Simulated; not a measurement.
# O6BrKGe4, PBE: a self-consistent calculation at fixed positions

Program: an electronic-structure code (development build), plane waves with its own PAW datasets. The cell is a crystal's, with a point defect. It was generated, and needn't be a real material.

## Input

Lengths are in Å, energies in eV and positions fractional. Keys for the starting density, mixing and convergence are left out.

```yaml
crystal:
  lattice:
    - [5.148692, -0.123547, -0.131945]
    - [-2.681341, 4.580524, 0.007999]
    - [-0.22309, -0.113185, 8.928382]
  atoms:
    - { symbol: O, position: [0.493423, 0.976316, 0.31129] }
    - { symbol: O, position: [0.534883, 0.530498, 0.305094] }
    - { symbol: O, position: [0.010481, 0.46157, 0.325703] }
    - { symbol: O, position: [0.013767, 0.527821, 0.696954] }
    - { symbol: O, position: [0.498336, 0.47222, 0.689185] }
    - { symbol: O, position: [0.497628, 0.989096, 0.682251] }
    - { symbol: Br, position: [0.006292, 0.016502, 0.50775] }
    - { symbol: K, position: [0.998483, 0.002116, 0.004089] }
    - { symbol: Ge, position: [0.314555, 0.676825, 0.204221] }
    - { symbol: Ge, position: [0.669302, 0.330619, 0.220804] }
    - { symbol: Ge, position: [0.303197, 0.647333, 0.793386] }
    - { symbol: Ge, position: [0.661569, 0.335288, 0.780476] }
kpoints:
  mp_grid: { grid: [4, 4, 2], shift: [0.5, 0.0, 0.5] }
magnetization:
  spin_polarized: false
scf:
  occupations: { method: fermi_dirac }
  lower_state_search: "off"
hamiltonian:
  pseudopotentials: { kind: paw }
  xc: pbe
basis:
  ecutwfc: 420
```

## Result

- Free energy: -24896.0941 eV per cell, -2074.6745 eV per atom (its zero depends on the PAW datasets)
- Energy extrapolated to zero smearing: -24895.9837 eV per cell
- Valence electrons: 108
- k-points at the start of the run: 16
- Spin: not polarised

Electrons near each atom are the smooth valence density's integral over a sphere (radii in Å: O 0.95, Br 1.40, K 1.40, Ge 1.40). The spheres may overlap, only waves up to 11 Å⁻¹ are summed, and the values aren't ionic charges.

| Atom | Electrons |
|---|---|
| O 1 | 5.85 |
| O 2 | 5.72 |
| O 3 | 5.77 |
| O 4 | 6.07 |
| O 5 | 5.87 |
| O 6 | 5.69 |
| Br 7 | 5.72 |
| K 8 | 7.81 |
| Ge 9 | 14.54 |
| Ge 10 | 14.46 |
| Ge 11 | 14.92 |
| Ge 12 | 15.12 |

Long-wave Fourier components of the smooth valence density, as its integral over the cell times exp(-iG·r), in electrons:

| h k l | d, Å | Re | Im |
|---|---|---|---|
| 0 0 1 | 8.917 | 0.52 | 0.28 |
| 1 -1 0 | 4.563 | -24.4 | -0.17 |
| 0 1 0 | 4.514 | -22.4 | -0.07 |
| 0 0 2 | 4.459 | -51.4 | -0.46 |
| 1 0 0 | 4.376 | -19.1 | -1.74 |
| 1 -1 -1 | 4.115 | -1.99 | -0.54 |
| 0 1 -1 | 4.072 | -0.95 | 4.01 |
| 1 0 -1 | 4.020 | -0.51 | -2.39 |
| 1 -1 1 | 4.010 | 2.66 | 1.82 |
| 0 1 1 | 3.983 | 1.09 | -0.43 |
| 1 0 1 | 3.842 | 2.74 | -1.30 |
| 1 -1 -2 | 3.241 | 35.3 | 3.03 |
| 0 1 -2 | 3.216 | 32.1 | 2.90 |
| 1 0 -2 | 3.216 | 31.3 | -1.53 |

This state isn't known to be the ground state.
